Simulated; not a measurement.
# F6SiBa2Bi, r2SCAN with spin-orbit coupling: a self-consistent calculation at fixed positions

Program: an electronic-structure code (development build), plane waves with its own PAW datasets. The cell is a known structure type with other elements put in, then strained and with its atoms displaced. It was generated, and needn't be a real material.

## Input

Lengths are in Å, energies in eV and positions fractional. Keys for the starting density, mixing and convergence are left out.

```yaml
crystal:
  lattice:
    - [9.8e-05, 4.545183, 4.540029]
    - [4.547328, -0.000144, 4.540271]
    - [4.550529, 4.548626, -0.003346]
  atoms:
    - { symbol: F, position: [0.777572, 0.230142, 0.237128] }
    - { symbol: F, position: [0.238614, 0.760844, 0.233712] }
    - { symbol: F, position: [0.254556, 0.755607, 0.764057] }
    - { symbol: F, position: [0.767425, 0.223024, 0.778217] }
    - { symbol: F, position: [0.24512, 0.23655, 0.769572] }
    - { symbol: F, position: [0.776312, 0.763033, 0.224294] }
    - { symbol: Si, position: [0.507229, 0.493706, 0.498762] }
    - { symbol: Ba, position: [0.255341, 0.264533, 0.246278] }
    - { symbol: Ba, position: [0.739271, 0.738825, 0.756887] }
    - { symbol: Bi, position: [0.980423, 0.017838, 0.99775] }
kpoints:
  mp_grid: { grid: [4, 4, 4], shift: [0.0, 0.0, 0.0] }
magnetization:
  noncollinear: true
  spin_orbit: true
scf:
  occupations: { method: fermi_dirac, width: 0.0193 }
hamiltonian:
  pseudopotentials: { kind: paw_fr }
  xc: r2scan
basis:
  ecutwfc: 500
```

## Result

- Free energy: -29778.1279 eV per cell, -2977.8128 eV per atom (its zero depends on the PAW datasets)
- Energy extrapolated to zero smearing: -29778.1238 eV per cell
- Valence electrons: 81
- k-points at the start of the run: 36
- Spin: spinor wavefunctions, with every site's spin moment under 0.01 μB

Electrons near each atom are the smooth valence density's integral over a sphere (radii in Å: F 0.96, Si 1.40, Ba 1.40, Bi 1.40). The spheres may overlap, only waves up to 11 Å⁻¹ are summed, and the values aren't ionic charges.

| Atom | Electrons |
|---|---|
| F 1 | 6.75 |
| F 2 | 6.71 |
| F 3 | 6.71 |
| F 4 | 6.79 |
| F 5 | 6.72 |
| F 6 | 6.74 |
| Si 7 | 2.80 |
| Ba 8 | 7.30 |
| Ba 9 | 7.30 |
| Bi 10 | 13.25 |

Long-wave Fourier components of the smooth valence density, as its integral over the cell times exp(-iG·r), in electrons:

| h k l | d, Å | Re | Im |
|---|---|---|---|
| 0 0 1 | 5.253 | 14.2 | 0.09 |
| 0 1 0 | 5.248 | 11.6 | -1.21 |
| 1 1 1 | 5.248 | 13.5 | 0.15 |
| 1 0 0 | 5.248 | 11.7 | 1.25 |
| 0 1 1 | 4.549 | 14.4 | -0.76 |
| 1 0 1 | 4.547 | 14.4 | 0.01 |
| 1 1 0 | 4.542 | 14.6 | 0.50 |
| 1 1 2 | 3.217 | 6.45 | 1.10 |
| 1 0 -1 | 3.215 | 6.44 | 3.25 |
| 1 -1 0 | 3.215 | 6.20 | 3.64 |
| 0 1 -1 | 3.215 | 6.56 | -1.24 |
| 1 2 1 | 3.213 | 6.03 | 0.40 |
| 2 1 1 | 3.212 | 5.98 | 0.97 |
| 0 1 2 | 2.744 | 7.68 | -0.73 |

A later search on this cell and these settings reached a lower state, so the state above isn't the ground state.
